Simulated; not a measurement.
# Ge18Zr3Co18, r2SCAN: a self-consistent calculation at fixed positions

Program: an electronic-structure code (development build), plane waves with its own PAW datasets. The cell is a slab in vacuum. It was generated, and needn't be a real material.

## Input

Lengths are in Å, energies in eV and positions fractional. Keys for the starting density, mixing and convergence are left out.

```yaml
crystal:
  lattice:
    - [7.605297, 0.0, 0.0]
    - [-0.20144, 5.162967, 0.0]
    - [0.0, 0.0, 28.37372886]
  atoms:
    - { symbol: Ge, position: [0.967015, 0.602138, 0.36213425] }
    - { symbol: Ge, position: [0.959227, 0.138096, 0.50610961] }
    - { symbol: Ge, position: [0.933493, 0.681127, 0.65655934] }
    - { symbol: Ge, position: [0.960538, 0.133768, 0.41024955] }
    - { symbol: Ge, position: [0.964805, 0.675918, 0.5598951] }
    - { symbol: Ge, position: [0.914739, 0.20401, 0.70042711] }
    - { symbol: Ge, position: [0.347327, 0.052465, 0.3058189] }
    - { symbol: Ge, position: [0.3029, 0.643084, 0.45322427] }
    - { symbol: Ge, position: [0.286063, 0.15438, 0.60558895] }
    - { symbol: Ge, position: [0.651847, 0.081054, 0.29957289] }
    - { symbol: Ge, position: [0.624212, 0.619929, 0.45158924] }
    - { symbol: Ge, position: [0.603285, 0.139898, 0.60063142] }
    - { symbol: Zr, position: [0.999216, 0.102538, 0.31255186] }
    - { symbol: Zr, position: [0.967939, 0.591569, 0.45734029] }
    - { symbol: Zr, position: [0.954143, 0.141386, 0.60473233] }
    - { symbol: Co, position: [0.230676, 0.847909, 0.37623552] }
    - { symbol: Co, position: [0.194773, 0.408048, 0.53261048] }
    - { symbol: Co, position: [0.149752, 0.912126, 0.68359515] }
    - { symbol: Co, position: [0.228921, 0.564226, 0.31533053] }
    - { symbol: Co, position: [0.193636, 0.117518, 0.45832131] }
    - { symbol: Co, position: [0.202821, 0.67505, 0.60439111] }
    - { symbol: Co, position: [0.229507, 0.355046, 0.38115306] }
    - { symbol: Co, position: [0.208697, 0.89386, 0.53206754] }
    - { symbol: Co, position: [0.185862, 0.40414, 0.68311353] }
    - { symbol: Co, position: [0.729517, 0.350612, 0.38335947] }
    - { symbol: Co, position: [0.710219, 0.893927, 0.53642881] }
    - { symbol: Co, position: [0.699401, 0.42845, 0.67844568] }
    - { symbol: Co, position: [0.765448, 0.625398, 0.30862245] }
    - { symbol: Co, position: [0.711443, 0.13676, 0.45763886] }
    - { symbol: Co, position: [0.697344, 0.643045, 0.6046257] }
    - { symbol: Co, position: [0.724959, 0.856664, 0.38954505] }
    - { symbol: Co, position: [0.694443, 0.415054, 0.52798795] }
    - { symbol: Co, position: [0.674806, 0.945229, 0.68345031] }
    - { symbol: Ge, position: [0.498712, 0.569193, 0.35855939] }
    - { symbol: Ge, position: [0.450326, 0.124238, 0.50199714] }
    - { symbol: Ge, position: [0.416022, 0.713141, 0.65252241] }
    - { symbol: Ge, position: [0.488829, 0.118823, 0.40349349] }
    - { symbol: Ge, position: [0.453202, 0.649749, 0.55724794] }
    - { symbol: Ge, position: [0.405301, 0.194458, 0.69928969] }
kpoints:
  mp_grid: { grid: [3, 4, 1], shift: [0.0, 0.0, 0.0] }
magnetization:
  spin_polarized: false
scf:
  occupations: { method: fermi_dirac }
  lower_state_search: "off"
hamiltonian:
  pseudopotentials: { kind: paw }
  xc: r2scan
efield:
  axis: 3
  dipole_correction: true
basis:
  ecutwfc: 500
```

## Result

- Free energy: -182397.7239 eV per cell, -4676.8647 eV per atom (its zero depends on the PAW datasets)
- Energy extrapolated to zero smearing: -182397.2109 eV per cell
- Valence electrons: 594
- k-points at the start of the run: 7
- Spin: not polarised

Electrons near each atom are the smooth valence density's integral over a sphere (radii in Å: Ge 1.40, Zr 1.40, Co 1.39). The spheres may overlap, only waves up to 11 Å⁻¹ are summed, and the values aren't ionic charges.

| Atom | Electrons |
|---|---|
| Ge 1 | 13.74 |
| Ge 2 | 13.63 |
| Ge 3 | 13.63 |
| Ge 4 | 13.71 |
| Ge 5 | 13.66 |
| Ge 6 | 13.44 |
| Ge 7 | 13.09 |
| Ge 8 | 13.24 |
| Ge 9 | 13.31 |
| Ge 10 | 12.97 |
| Ge 11 | 13.37 |
| Ge 12 | 13.27 |
| Zr 13 | 9.93 |
| Zr 14 | 10.21 |
| Zr 15 | 10.24 |
| Co 16 | 17.15 |
| Co 17 | 17.15 |
| Co 18 | 17.07 |
| Co 19 | 16.87 |
| Co 20 | 17.29 |
| Co 21 | 17.57 |
| Co 22 | 17.30 |
| Co 23 | 17.36 |
| Co 24 | 17.16 |
| Co 25 | 17.58 |
| Co 26 | 17.24 |
| Co 27 | 17.06 |
| Co 28 | 16.73 |
| Co 29 | 17.41 |
| Co 30 | 17.26 |
| Co 31 | 17.33 |
| Co 32 | 17.10 |
| Co 33 | 16.84 |
| Ge 34 | 13.37 |
| Ge 35 | 13.33 |
| Ge 36 | 13.39 |
| Ge 37 | 13.48 |
| Ge 38 | 13.48 |
| Ge 39 | 13.22 |

Long-wave Fourier components of the smooth valence density, as its integral over the cell times exp(-iG·r), in electrons:

| h k l | d, Å | Re | Im |
|---|---|---|---|
| 0 0 1 | 28.374 | -419 | 9.09 |
| 0 0 2 | 14.187 | 71.9 | -2.78 |
| 0 0 3 | 9.458 | 128 | -12.1 |
| 1 0 0 | 7.599 | -2.08 | 0.67 |
| 1 0 1 | 7.341 | 6.52 | 6.01 |
| 1 0 -1 | 7.341 | -1.61 | -6.37 |
| 0 0 4 | 7.093 | -74.0 | 11.5 |
| 1 0 2 | 6.699 | -7.69 | -2.52 |
| 1 0 -2 | 6.699 | 1.78 | 3.13 |
| 1 0 3 | 5.924 | 6.74 | -7.30 |
| 1 0 -3 | 5.924 | -3.08 | 3.21 |
| 0 0 5 | 5.675 | -55.8 | 17.0 |
| 1 0 4 | 5.186 | -5.64 | 7.37 |
| 1 0 -4 | 5.186 | 10.3 | -3.87 |

This state isn't known to be the ground state.
